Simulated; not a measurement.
# HgEr, r2SCAN: a self-consistent calculation at fixed positions

Program: an electronic-structure code (development build), plane waves with its own PAW datasets. The cell is a slab in vacuum. It was generated, and needn't be a real material.

## Input

Lengths are in Å, energies in eV and positions fractional. Keys for the starting density, mixing and convergence are left out.

```yaml
crystal:
  lattice:
    - [3.673124, 0.0, 0.0]
    - [-0.089284, 3.664147, 0.0]
    - [0.0, 0.0, 18.71498343]
  atoms:
    - { symbol: Hg, position: [0.481072, 0.510722, 0.45418154] }
    - { symbol: Er, position: [0.957877, 0.063044, 0.54581846] }
kpoints:
  mp_grid: { grid: [5, 5, 1], shift: [0.0, 0.0, 0.0] }
magnetization:
  spin_polarized: false
scf:
  occupations: { method: fermi_dirac }
  lower_state_search: standard
hamiltonian:
  pseudopotentials: { kind: paw }
  xc: r2scan
efield:
  axis: 3
  dipole_correction: true
  amplitude: -0.092
basis:
  ecutwfc: 500
```

## Result

- Free energy: -25924.0392 eV per cell, -12962.0196 eV per atom (its zero depends on the PAW datasets)
- Energy extrapolated to zero smearing: -25923.8339 eV per cell
- Valence electrons: 42
- k-points at the start of the run: 13
- Spin: not polarised

Electrons near each atom are the smooth valence density's integral over a sphere (radii in Å: Hg 1.40, Er 1.40). The spheres may overlap, only waves up to 11 Å⁻¹ are summed, and the values aren't ionic charges.

| Atom | Electrons |
|---|---|
| Hg 1 | 18.61 |
| Er 2 | 19.95 |

Long-wave Fourier components of the smooth valence density, as the integral over the cell of the density times exp(-iG·r), in electrons:

| h k l | d, Å | Re | Im |
|---|---|---|---|
| 0 0 1 | 18.715 | -39.7 | 0.54 |
| 0 0 2 | 9.357 | 33.4 | -0.97 |
| 0 0 3 | 6.238 | -24.3 | 1.29 |
| 0 0 4 | 4.679 | 14.1 | -1.59 |
| 0 0 5 | 3.743 | -4.22 | 1.87 |
| 1 0 0 | 3.672 | 1.28 | 2.52 |
| 0 1 0 | 3.664 | 0.53 | -5.28 |
| 1 0 1 | 3.603 | -2.91 | 5.94 |
| 1 0 -1 | 3.603 | 0.39 | -10.8 |
| 0 1 1 | 3.596 | 1.45 | 13.2 |
| 0 1 -1 | 3.596 | -2.54 | -3.14 |
| 1 0 2 | 3.418 | 4.28 | -13.5 |
| 1 0 -2 | 3.418 | -1.90 | 17.7 |
| 0 1 2 | 3.412 | -3.17 | -19.5 |

This state isn't known to be the ground state. Spin polarisation was switched off, and a magnetic state may lie much lower.
